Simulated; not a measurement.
# SbO6YBa2, a composed functional: a self-consistent calculation at fixed positions

Program: an electronic-structure code (development build), plane waves with its own PAW datasets. The cell is a known structure type with other elements put in, at an estimated volume. It was generated, and needn't be a real material.

## Input

Lengths are in Å, energies in eV and positions fractional. Keys for the starting density, mixing and convergence are left out.

```yaml
crystal:
  lattice:
    - [0.0, 4.163113, 4.163113]
    - [4.163113, 0.0, 4.163113]
    - [4.163113, 4.163113, 0.0]
  atoms:
    - { symbol: Sb, position: [0.0, 0.0, 0.0] }
    - { symbol: O, position: [0.765, 0.235, 0.235] }
    - { symbol: O, position: [0.235, 0.765, 0.235] }
    - { symbol: O, position: [0.235, 0.765, 0.765] }
    - { symbol: O, position: [0.765, 0.235, 0.765] }
    - { symbol: O, position: [0.235, 0.235, 0.765] }
    - { symbol: O, position: [0.765, 0.765, 0.235] }
    - { symbol: "Y", position: [0.5, 0.5, 0.5] }
    - { symbol: Ba, position: [0.25, 0.25, 0.25] }
    - { symbol: Ba, position: [0.75, 0.75, 0.75] }
kpoints:
  mp_grid: { grid: [2, 2, 2], shift: [0, 0, 0] }
magnetization:
  spin_polarized: false
scf:
  occupations: { method: fermi_dirac }
hamiltonian:
  pseudopotentials: { kind: paw }
  xc:
    exchange: hjs_pbesol
    correlation: pbesol
    exx: { coeff: 0.162, omega: 0.194 }
basis:
  ecutwfc: 420
```

## Result

The hybrid ran on the mesh above. Its free energy and density were then corrected to a 4×4×4 mesh, by adding the change that a PBEsol run showed between the two meshes.

- Free energy: -25376.8040 eV per cell, -2537.6804 eV per atom (its zero depends on the PAW datasets)
- Valence electrons: 82
- k-points at the start of the run: 3
- Spin: not polarised

Electrons near each atom are the smooth valence density's integral over a sphere (radii in Å: Sb 1.40, O 0.95, Y 1.40, Ba 1.40). The spheres may overlap, only waves up to 11 Å⁻¹ are summed, and the values aren't ionic charges.

| Atom | Electrons |
|---|---|
| Sb 1 | 14.25 |
| O 2 | 5.76 |
| O 3 | 5.76 |
| O 4 | 5.76 |
| O 5 | 5.76 |
| O 6 | 5.76 |
| O 7 | 5.76 |
| Y 8 | 9.22 |
| Ba 9 | 7.35 |
| Ba 10 | 7.35 |

Long-wave Fourier components of the smooth valence density, as its integral over the cell times exp(-iG·r), in electrons:

| h k l | d, Å | Re | Im |
|---|---|---|---|
| 0 0 1 | 4.807 | 6.85 | 0.00 |
| 0 1 0 | 4.807 | 6.85 | 0.00 |
| 1 0 0 | 4.807 | 6.85 | 0.00 |
| 1 1 1 | 4.807 | 6.85 | 0.00 |
| 0 1 1 | 4.163 | 17.7 | 0.00 |
| 1 0 1 | 4.163 | 17.7 | 0.00 |
| 1 1 0 | 4.163 | 17.7 | 0.00 |
| 0 1 -1 | 2.944 | 11.6 | 0.00 |
| 1 0 -1 | 2.944 | 11.6 | 0.00 |
| 1 1 2 | 2.944 | 11.6 | 0.00 |
| 1 2 1 | 2.944 | 11.6 | 0.00 |
| 1 -1 0 | 2.944 | 11.6 | 0.00 |
| 2 1 1 | 2.944 | 11.6 | 0.00 |
| 1 1 -1 | 2.510 | 2.56 | 0.00 |

This state isn't known to be the ground state.
